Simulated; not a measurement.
# Bi2InLu, LDA: a self-consistent calculation at fixed positions

Program: an electronic-structure code (development build), plane waves with its own PAW datasets. The cell is disordered. It was generated, and needn't be a real material.

## Input

Lengths are in Å, energies in eV and positions fractional. Keys for the starting density, mixing and convergence are left out.

```yaml
crystal:
  lattice:
    - [5.778497, 0.426198, 0.860489]
    - [-0.680719, 3.896875, -1.442684]
    - [0.359907, 3.159931, 4.178322]
  atoms:
    - { symbol: Bi, position: [0.968493, 0.92415, 0.506916] }
    - { symbol: Bi, position: [0.438452, 0.910243, 0.646833] }
    - { symbol: In, position: [0.316722, 0.573314, 0.250384] }
    - { symbol: Lu, position: [0.749917, 0.222999, 0.000507] }
kpoints:
  mp_grid: { grid: [3, 5, 4], shift: [0.5, 0.0, 0.5] }
magnetization:
  spin_polarized: false
scf:
  occupations: { method: gaussian, width: 0.1339 }
  lower_state_search: "off"
hamiltonian:
  pseudopotentials: { kind: paw }
  xc: lda
basis:
  ecutwfc: 420
```

## Result

- Free energy: -44121.4929 eV per cell, -11030.3732 eV per atom (its zero depends on the PAW datasets)
- Energy extrapolated to zero smearing: -44121.4824 eV per cell
- Valence electrons: 68
- k-points at the start of the run: 30
- Spin: not polarised

Electrons near each atom are the smooth valence density's integral over a sphere (radii in Å: Bi 1.40, In 1.40, Lu 1.40). The spheres may overlap, only waves up to 11 Å⁻¹ are summed, and the values aren't ionic charges.

| Atom | Electrons |
|---|---|
| Bi 1 | 13.04 |
| Bi 2 | 12.97 |
| In 3 | 11.56 |
| Lu 4 | 22.77 |

Long-wave Fourier components of the smooth valence density, as its integral over the cell times exp(-iG·r), in electrons:

| h k l | d, Å | Re | Im |
|---|---|---|---|
| 1 0 0 | 5.565 | -3.82 | 9.77 |
| 0 0 1 | 4.848 | 2.64 | -0.74 |
| 1 0 1 | 4.302 | -10.2 | 17.1 |
| 0 1 0 | 3.953 | 12.6 | -5.11 |
| 0 1 1 | 3.690 | -10.6 | -11.5 |
| 1 -1 0 | 3.618 | -19.1 | 11.0 |
| 1 0 -1 | 3.234 | 1.11 | 20.7 |
| 1 1 1 | 3.089 | 23.6 | -7.67 |
| 1 -1 -1 | 3.062 | -26.7 | 9.89 |
| 1 1 0 | 2.934 | 23.9 | 6.17 |
| 2 0 0 | 2.783 | -9.15 | 13.1 |
| 2 0 1 | 2.772 | -25.1 | 3.20 |
| 1 -1 1 | 2.760 | -12.5 | -1.08 |
| 0 1 -1 | 2.676 | -6.74 | -32.0 |

This state isn't known to be the ground state.
